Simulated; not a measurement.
# In12IrCo3, r2SCAN: a self-consistent calculation at fixed positions

Program: an electronic-structure code (development build), plane waves with its own PAW datasets. The cell is a crystal's, with a point defect. It was generated, and needn't be a real material.

## Input

Lengths are in Å, energies in eV and positions fractional. Keys for the starting density, mixing and convergence are left out.

```yaml
crystal:
  lattice:
    - [6.926636, -0.016, -0.129212]
    - [-0.016, 6.795762, -0.017557]
    - [-0.134226, -0.018238, 7.170525]
  atoms:
    - { symbol: In, position: [0.199105, 0.378076, 0.999531] }
    - { symbol: In, position: [0.336452, 0.810664, 0.054263] }
    - { symbol: In, position: [0.843036, 0.638229, 0.02964] }
    - { symbol: In, position: [0.681129, 0.175963, 0.030138] }
    - { symbol: In, position: [0.351989, 0.832124, 0.537221] }
    - { symbol: In, position: [0.152312, 0.352071, 0.48515] }
    - { symbol: In, position: [0.720096, 0.204557, 0.510993] }
    - { symbol: In, position: [0.819256, 0.667751, 0.509784] }
    - { symbol: In, position: [0.012411, 0.996285, 0.230273] }
    - { symbol: In, position: [0.947232, 0.004633, 0.730934] }
    - { symbol: In, position: [0.47095, 0.472707, 0.758598] }
    - { symbol: In, position: [0.506116, 0.474292, 0.239071] }
    - { symbol: Ir, position: [0.291299, 0.157663, 0.244646] }
    - { symbol: Co, position: [0.185699, 0.629314, 0.778476] }
    - { symbol: Co, position: [0.647549, 0.895867, 0.24523] }
    - { symbol: Co, position: [0.836169, 0.343927, 0.774585] }
kpoints:
  mp_grid: { grid: [3, 3, 3], shift: [0.5, 0.0, 0.5] }
magnetization:
  spin_polarized: false
scf:
  occupations: { method: fermi_dirac }
  lower_state_search: "off"
hamiltonian:
  pseudopotentials: { kind: paw }
  xc: r2scan
basis:
  ecutwfc: 500
```

## Result

- Free energy: -94679.9409 eV per cell, -5917.4963 eV per atom (its zero depends on the PAW datasets)
- Energy extrapolated to zero smearing: -94679.8411 eV per cell
- Valence electrons: 224
- k-points at the start of the run: 14
- Spin: not polarised

Electrons near each atom are the smooth valence density's integral over a sphere (radii in Å: In 1.40, Ir 1.40, Co 1.39). The spheres may overlap, only waves up to 11 Å⁻¹ are summed, and the values aren't ionic charges.

| Atom | Electrons |
|---|---|
| In 1 | 11.90 |
| In 2 | 11.62 |
| In 3 | 11.45 |
| In 4 | 11.64 |
| In 5 | 11.41 |
| In 6 | 11.63 |
| In 7 | 11.71 |
| In 8 | 11.44 |
| In 9 | 11.95 |
| In 10 | 11.58 |
| In 11 | 11.73 |
| In 12 | 11.66 |
| Ir 13 | 16.56 |
| Co 14 | 17.01 |
| Co 15 | 16.67 |
| Co 16 | 17.00 |

Long-wave Fourier components of the smooth valence density, as its integral over the cell times exp(-iG·r), in electrons:

| h k l | d, Å | Re | Im |
|---|---|---|---|
| 0 0 1 | 7.167 | 7.20 | -4.81 |
| 1 0 0 | 6.923 | 2.19 | 0.57 |
| 0 1 0 | 6.796 | -8.40 | -7.65 |
| 1 0 -1 | 5.075 | 0.01 | -30.4 |
| 0 1 -1 | 4.944 | -6.20 | 38.3 |
| 0 1 1 | 4.918 | -6.12 | -36.8 |
| 1 0 1 | 4.889 | -4.05 | 20.9 |
| 1 -1 0 | 4.861 | -4.05 | 15.1 |
| 1 1 0 | 4.838 | 10.7 | 5.30 |
| 1 1 -1 | 4.067 | 7.89 | -29.0 |
| 1 -1 -1 | 4.066 | 1.28 | 33.3 |
| 1 -1 1 | 3.982 | -9.88 | -36.3 |
| 1 1 1 | 3.955 | -2.48 | 44.9 |
| 0 0 2 | 3.583 | -20.4 | -13.4 |

This state isn't known to be the ground state.
